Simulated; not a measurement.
# Sn3Zr3Tm3, PBE: a self-consistent calculation at fixed positions

Program: an electronic-structure code (development build), plane waves with its own PAW datasets. The cell is a known structure type with other elements put in, then strained and with its atoms displaced. It was generated, and needn't be a real material.

## Input

Lengths are in Å, energies in eV and positions fractional. Keys for the starting density, mixing and convergence are left out.

```yaml
crystal:
  lattice:
    - [3.92586, 6.724788, -0.17528]
    - [-3.832553, 6.670917, 0.020942]
    - [-0.096067, -0.043625, 3.815224]
  atoms:
    - { symbol: Sn, position: [0.74531, 0.256041, 0.474858] }
    - { symbol: Sn, position: [0.253619, 0.01936, 0.507827] }
    - { symbol: Sn, position: [0.998117, 0.730547, 0.48372] }
    - { symbol: Zr, position: [0.324338, 0.324341, 0.495896] }
    - { symbol: Zr, position: [0.664139, 0.666205, 0.507616] }
    - { symbol: Tm, position: [0.411604, 0.591519, 0.98699] }
    - { symbol: Tm, position: [0.608942, 0.985398, 0.978474] }
    - { symbol: Tm, position: [0.008787, 0.405589, 0.992606] }
    - { symbol: Zr, position: [0.999492, 0.007228, 0.019028] }
kpoints:
  mp_grid: { grid: [3, 3, 5], shift: [0.5, 0.0, 0.0] }
magnetization:
  spin_polarized: false
scf:
  occupations: { method: fermi_dirac }
  lower_state_search: "off"
hamiltonian:
  pseudopotentials: { kind: paw }
  xc: pbe
basis:
  ecutwfc: 420
```

## Result

- Free energy: -69357.9921 eV per cell, -7706.4436 eV per atom (its zero depends on the PAW datasets)
- Energy extrapolated to zero smearing: -69357.5444 eV per cell
- Valence electrons: 147
- k-points at the start of the run: 23
- Spin: not polarised

Electrons near each atom are the smooth valence density's integral over a sphere (radii in Å: Sn 1.40, Zr 1.40, Tm 1.40). The spheres may overlap, only waves up to 11 Å⁻¹ are summed, and the values aren't ionic charges.

| Atom | Electrons |
|---|---|
| Sn 1 | 12.57 |
| Sn 2 | 12.64 |
| Sn 3 | 12.56 |
| Zr 4 | 10.30 |
| Zr 5 | 10.24 |
| Tm 6 | 21.03 |
| Tm 7 | 21.08 |
| Tm 8 | 21.13 |
| Zr 9 | 10.41 |

Long-wave Fourier components of the smooth valence density, as its integral over the cell times exp(-iG·r), in electrons:

| h k l | d, Å | Re | Im |
|---|---|---|---|
| 1 0 0 | 6.746 | -1.03 | 0.87 |
| 1 1 0 | 6.696 | -6.35 | -0.69 |
| 0 1 0 | 6.670 | -3.34 | -0.75 |
| 2 1 0 | 3.890 | -14.6 | -11.9 |
| 1 -1 0 | 3.875 | -6.40 | 19.6 |
| 1 2 0 | 3.847 | -12.7 | 13.6 |
| 0 0 1 | 3.811 | 16.4 | 1.85 |
| 1 0 -1 | 3.399 | -6.50 | 5.06 |
| 2 0 0 | 3.373 | 18.0 | -3.66 |
| 0 1 1 | 3.356 | -7.27 | 2.38 |
| 2 2 0 | 3.348 | 23.9 | -2.71 |
| 1 1 -1 | 3.345 | -4.87 | 4.06 |
| 0 2 0 | 3.335 | 20.0 | -1.40 |
| 1 1 1 | 3.281 | -3.20 | -2.72 |

This state isn't known to be the ground state.
